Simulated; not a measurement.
# CaGaHSi, HSE06: a self-consistent calculation at fixed positions

Program: an electronic-structure code (development build), plane waves with its own PAW datasets. The cell is a known structure type with other elements put in, at an estimated volume. It was generated, and needn't be a real material.

## Input

Lengths are in Å, energies in eV and positions fractional. Keys for the starting density, mixing and convergence are left out.

```yaml
crystal:
  lattice:
    - [2.060994, 3.569745, 0.0]
    - [-2.060994, 3.569745, 0.0]
    - [0.0, 0.0, 4.923532]
  atoms:
    - { symbol: Ca, position: [0.0, 0.0, 0.0] }
    - { symbol: Ga, position: [0.6667, 0.6666, 0.5494] }
    - { symbol: H, position: [0.6667, 0.6666, 0.9031] }
    - { symbol: Si, position: [0.3333, 0.3334, 0.4444] }
kpoints:
  mp_grid: { grid: [3, 3, 2], shift: [0, 0, 0] }
magnetization:
  spin_polarized: false
scf:
  occupations: { method: fermi_dirac }
hamiltonian:
  pseudopotentials: { kind: paw }
  xc: hse06
basis:
  ecutwfc: 420
```

## Result

The hybrid ran on the mesh above. Its free energy and density were then corrected to a 5×5×4 mesh, by adding the change that a PBE run showed between the two meshes.

- Free energy: -6254.8379 eV per cell, -1563.7095 eV per atom (its zero depends on the PAW datasets)
- Valence electrons: 28
- k-points at the start of the run: 8
- Spin: not polarised

Electrons near each atom are the smooth valence density's integral over a sphere (radii in Å: Ca 1.40, Ga 1.40, H 0.66, Si 1.40). The spheres may overlap, only waves up to 11 Å⁻¹ are summed, and the values aren't ionic charges.

| Atom | Electrons |
|---|---|
| Ca 1 | 8.36 |
| Ga 2 | 12.27 |
| H 3 | 0.68 |
| Si 4 | 3.39 |

Long-wave Fourier components of the smooth valence density, as its integral over the cell times exp(-iG·r), in electrons:

| h k l | d, Å | Re | Im |
|---|---|---|---|
| 0 0 1 | 4.923 | -4.65 | 2.99 |
| 0 1 0 | 3.570 | 0.07 | 7.78 |
| 1 0 0 | 3.570 | 0.08 | 7.78 |
| 1 1 0 | 3.570 | 0.08 | -7.78 |
| 0 1 1 | 2.890 | 6.77 | -7.44 |
| 0 1 -1 | 2.890 | 12.8 | -4.68 |
| 1 0 1 | 2.890 | 6.77 | -7.44 |
| 1 0 -1 | 2.890 | 12.8 | -4.68 |
| 1 1 1 | 2.890 | 12.8 | 4.68 |
| 1 1 -1 | 2.890 | 6.77 | 7.44 |
| 0 0 2 | 2.462 | 11.8 | -3.87 |
| 1 2 0 | 2.061 | 11.3 | 0.00 |
| 1 -1 0 | 2.061 | 11.3 | 0.00 |
| 2 1 0 | 2.061 | 11.3 | 0.00 |

This state isn't known to be the ground state.
